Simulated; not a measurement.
# Sr2Au4S4, a composed functional: a self-consistent calculation at fixed positions

Program: an electronic-structure code (development build), plane waves with its own PAW datasets. The cell is a known structure type with other elements put in, at an estimated volume. It was generated, and needn't be a real material.

## Input

Lengths are in Å, energies in eV and positions fractional. Keys for the starting density, mixing and convergence are left out.

```yaml
crystal:
  lattice:
    - [0.0, 6.294709, 0.0]
    - [6.294709, 0.0, 0.0]
    - [3.147355, 3.147355, -6.298532]
  atoms:
    - { symbol: Sr, position: [0.375, 0.625, 0.75] }
    - { symbol: Sr, position: [0.625, 0.375, 0.25] }
    - { symbol: Au, position: [0.0, 0.5, 0.5] }
    - { symbol: Au, position: [0.5, 0.0, 0.0] }
    - { symbol: Au, position: [0.0, 0.0, 0.5] }
    - { symbol: Au, position: [0.0, 0.0, 0.0] }
    - { symbol: S, position: [0.1303, 0.3803, 0.2394] }
    - { symbol: S, position: [0.3803, 0.1303, 0.7394] }
    - { symbol: S, position: [0.8697, 0.6197, 0.7606] }
    - { symbol: S, position: [0.6197, 0.8697, 0.2606] }
kpoints:
  mp_grid: { grid: [3, 3, 3], shift: [0.0, 0.0, 0.5] }
magnetization:
  spin_polarized: false
scf:
  occupations: { method: fermi_dirac }
  lower_state_search: "off"
hamiltonian:
  pseudopotentials: { kind: paw }
  xc: { exchange: { b88: 0.37, rpw86: 0.63 }, correlation: pbesol }
basis:
  ecutwfc: 420
```

## Result

- Free energy: -63751.4404 eV per cell, -6375.1440 eV per atom (its zero depends on the PAW datasets)
- Energy extrapolated to zero smearing: -63751.4403 eV per cell
- Valence electrons: 120
- k-points at the start of the run: 6
- Spin: not polarised

Electrons near each atom are the smooth valence density's integral over a sphere (radii in Å: Sr 1.40, Au 1.40, S 1.32). The spheres may overlap, only waves up to 11 Å⁻¹ are summed, and the values aren't ionic charges.

| Atom | Electrons |
|---|---|
| Sr 1 | 7.96 |
| Sr 2 | 7.96 |
| Au 3 | 17.99 |
| Au 4 | 17.99 |
| Au 5 | 17.99 |
| Au 6 | 17.99 |
| S 7 | 5.59 |
| S 8 | 5.59 |
| S 9 | 5.59 |
| S 10 | 5.59 |

Long-wave Fourier components of the smooth valence density, as its integral over the cell times exp(-iG·r), in electrons:

| h k l | d, Å | Re | Im |
|---|---|---|---|
| 0 1 0 | 5.631 | 21.7 | 0.00 |
| 0 1 1 | 5.631 | 21.7 | 0.00 |
| 1 0 0 | 5.631 | 21.7 | 0.00 |
| 1 0 1 | 5.631 | -21.7 | 0.00 |
| 1 1 2 | 3.635 | 2.53 | 0.00 |
| 1 -1 1 | 3.635 | 2.53 | 0.00 |
| 1 -1 -1 | 3.635 | -2.53 | 0.00 |
| 1 1 0 | 3.635 | -2.53 | 0.00 |
| 0 1 2 | 3.493 | 32.9 | 0.00 |
| 0 1 -1 | 3.493 | 32.9 | 0.00 |
| 1 0 2 | 3.493 | 32.9 | 0.00 |
| 1 0 -1 | 3.493 | -32.9 | 0.00 |
| 0 0 2 | 3.149 | 27.5 | 0.00 |
| 0 2 1 | 3.147 | 21.0 | 0.00 |

This state isn't known to be the ground state.
